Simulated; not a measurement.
# Sb4Pd2Nd2, PBE: a self-consistent calculation at fixed positions

Program: an electronic-structure code (development build), plane waves with its own PAW datasets. The cell is strained, with displaced atoms. It was generated, and needn't be a real material.

## Input

Lengths are in Å, energies in eV and positions fractional. Keys for the starting density, mixing and convergence are left out.

```yaml
crystal:
  lattice:
    - [4.450144, -0.011584, -0.019527]
    - [-0.011584, 4.460148, -0.040389]
    - [-0.042676, -0.088267, 9.78822]
  atoms:
    - { symbol: Sb, position: [0.7597, 0.244045, 0.498619] }
    - { symbol: Sb, position: [0.240961, 0.761465, 0.496044] }
    - { symbol: Pd, position: [0.749984, 0.264565, 0.997486] }
    - { symbol: Pd, position: [0.246893, 0.760836, 0.999545] }
    - { symbol: Nd, position: [0.222185, 0.250489, 0.25864] }
    - { symbol: Nd, position: [0.745505, 0.735917, 0.742422] }
    - { symbol: Sb, position: [0.264134, 0.26537, 0.653062] }
    - { symbol: Sb, position: [0.747969, 0.746213, 0.346086] }
kpoints:
  mp_grid: { grid: [4, 4, 2], shift: [0.5, 0.0, 0.5] }
magnetization:
  spin_polarized: false
scf:
  occupations: { method: fermi_dirac }
  lower_state_search: "off"
hamiltonian:
  pseudopotentials: { kind: paw }
  xc: pbe
basis:
  ecutwfc: 420
```

## Result

- Free energy: -54538.4770 eV per cell, -6817.3096 eV per atom (its zero depends on the PAW datasets)
- Energy extrapolated to zero smearing: -54537.8866 eV per cell
- Valence electrons: 124
- k-points at the start of the run: 16
- Spin: not polarised

Electrons near each atom are the smooth valence density's integral over a sphere (radii in Å: Sb 1.40, Pd 1.40, Nd 1.40). The spheres may overlap, only waves up to 11 Å⁻¹ are summed, and the values aren't ionic charges.

| Atom | Electrons |
|---|---|
| Sb 1 | 13.57 |
| Sb 2 | 13.57 |
| Pd 3 | 16.96 |
| Pd 4 | 16.96 |
| Nd 5 | 11.60 |
| Nd 6 | 11.58 |
| Sb 7 | 13.43 |
| Sb 8 | 13.46 |

Long-wave Fourier components of the smooth valence density, as its integral over the cell times exp(-iG·r), in electrons:

| h k l | d, Å | Re | Im |
|---|---|---|---|
| 0 0 1 | 9.787 | -11.1 | -0.19 |
| 0 0 2 | 4.893 | 25.8 | 1.47 |
| 0 1 0 | 4.460 | -1.36 | 0.01 |
| 1 0 0 | 4.450 | 1.88 | 0.18 |
| 0 1 -1 | 4.086 | -1.26 | 1.61 |
| 1 0 -1 | 4.064 | -0.42 | 2.61 |
| 1 0 1 | 4.037 | -0.48 | -2.44 |
| 0 1 1 | 4.031 | -0.13 | -1.32 |
| 0 1 -2 | 3.326 | 18.0 | -0.83 |
| 1 0 -2 | 3.307 | 16.8 | -1.15 |
| 1 0 2 | 3.278 | -15.4 | 0.69 |
| 0 1 2 | 3.267 | -14.2 | 0.65 |
| 0 0 3 | 3.262 | 26.7 | -0.14 |
| 1 -1 0 | 3.158 | -10.2 | -1.66 |

This state isn't known to be the ground state.
